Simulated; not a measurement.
# PtS2B2Pr2Pd6, a composed functional: a self-consistent calculation at fixed positions

Program: an electronic-structure code (development build), plane waves with its own PAW datasets. The cell is a stack of two films. It was generated, and needn't be a real material.

## Input

Lengths are in Å, energies in eV and positions fractional. Keys for the starting density, mixing and convergence are left out.

```yaml
crystal:
  lattice:
    - [6.100053, 0.004726, -0.008747]
    - [0.517178, 3.817794, 0.006665]
    - [-0.013133, 0.017696, 9.139461]
  atoms:
    - { symbol: Pt, position: [0.486106, 0.052406, 0.123258] }
    - { symbol: S, position: [0.69549, 0.451136, 0.106049] }
    - { symbol: S, position: [0.169613, 0.7514, 0.153076] }
    - { symbol: B, position: [0.025362, 0.667068, 0.539778] }
    - { symbol: B, position: [0.505187, 0.629156, 0.891912] }
    - { symbol: Pr, position: [0.515831, 0.132623, 0.528976] }
    - { symbol: Pr, position: [0.045701, 0.106047, 0.897287] }
    - { symbol: Pd, position: [0.718444, 0.633432, 0.346297] }
    - { symbol: Pd, position: [0.241049, 0.57912, 0.735561] }
    - { symbol: Pd, position: [0.988136, 0.147622, 0.52556] }
    - { symbol: Pd, position: [0.515897, 0.134557, 0.880385] }
    - { symbol: Pd, position: [0.218103, 0.582591, 0.375762] }
    - { symbol: Pd, position: [0.783009, 0.596422, 0.707765] }
kpoints:
  mp_grid: { grid: [3, 5, 2], shift: [0.0, 0.0, 0.5] }
magnetization:
  spin_polarized: false
scf:
  occupations: { method: fermi_dirac }
  lower_state_search: "off"
hamiltonian:
  pseudopotentials: { kind: paw }
  xc: { exchange: { rpw86: 0.72, slater: 0.28 }, correlation: pbe }
basis:
  ecutwfc: 420
```

## Result

- Free energy: -70125.2074 eV per cell, -5394.2467 eV per atom (its zero depends on the PAW datasets)
- Energy extrapolated to zero smearing: -70124.7166 eV per cell
- Valence electrons: 170
- k-points at the start of the run: 15
- Spin: not polarised

Electrons near each atom are the smooth valence density's integral over a sphere (radii in Å: Pt 1.40, S 1.32, B 1.15, Pr 1.40, Pd 1.40). The spheres may overlap, only waves up to 11 Å⁻¹ are summed, and the values aren't ionic charges.

| Atom | Electrons |
|---|---|
| Pt 1 | 17.45 |
| S 2 | 5.76 |
| S 3 | 5.56 |
| B 4 | 3.65 |
| B 5 | 3.18 |
| Pr 6 | 10.56 |
| Pr 7 | 10.54 |
| Pd 8 | 17.35 |
| Pd 9 | 17.64 |
| Pd 10 | 17.82 |
| Pd 11 | 18.19 |
| Pd 12 | 17.76 |
| Pd 13 | 17.49 |

Long-wave Fourier components of the smooth valence density, as its integral over the cell times exp(-iG·r), in electrons:

| h k l | d, Å | Re | Im |
|---|---|---|---|
| 0 0 1 | 9.139 | -15.4 | 13.6 |
| 1 0 0 | 6.044 | -11.0 | -0.78 |
| 1 0 -1 | 5.049 | -26.9 | -11.5 |
| 1 0 1 | 5.034 | -24.4 | 5.57 |
| 0 0 2 | 4.570 | -4.68 | 12.4 |
| 0 1 0 | 3.817 | -9.17 | 1.10 |
| 1 0 -2 | 3.651 | -0.45 | -0.15 |
| 1 0 2 | 3.639 | 9.98 | -0.41 |
| 0 1 1 | 3.527 | 30.1 | -12.7 |
| 0 1 -1 | 3.518 | 11.9 | -7.39 |
| 1 1 0 | 3.444 | -13.2 | 7.57 |
| 1 1 1 | 3.225 | -11.4 | 7.68 |
| 1 1 -1 | 3.221 | -3.37 | 1.91 |
| 1 -1 0 | 3.047 | -12.6 | -6.28 |

This state isn't known to be the ground state.
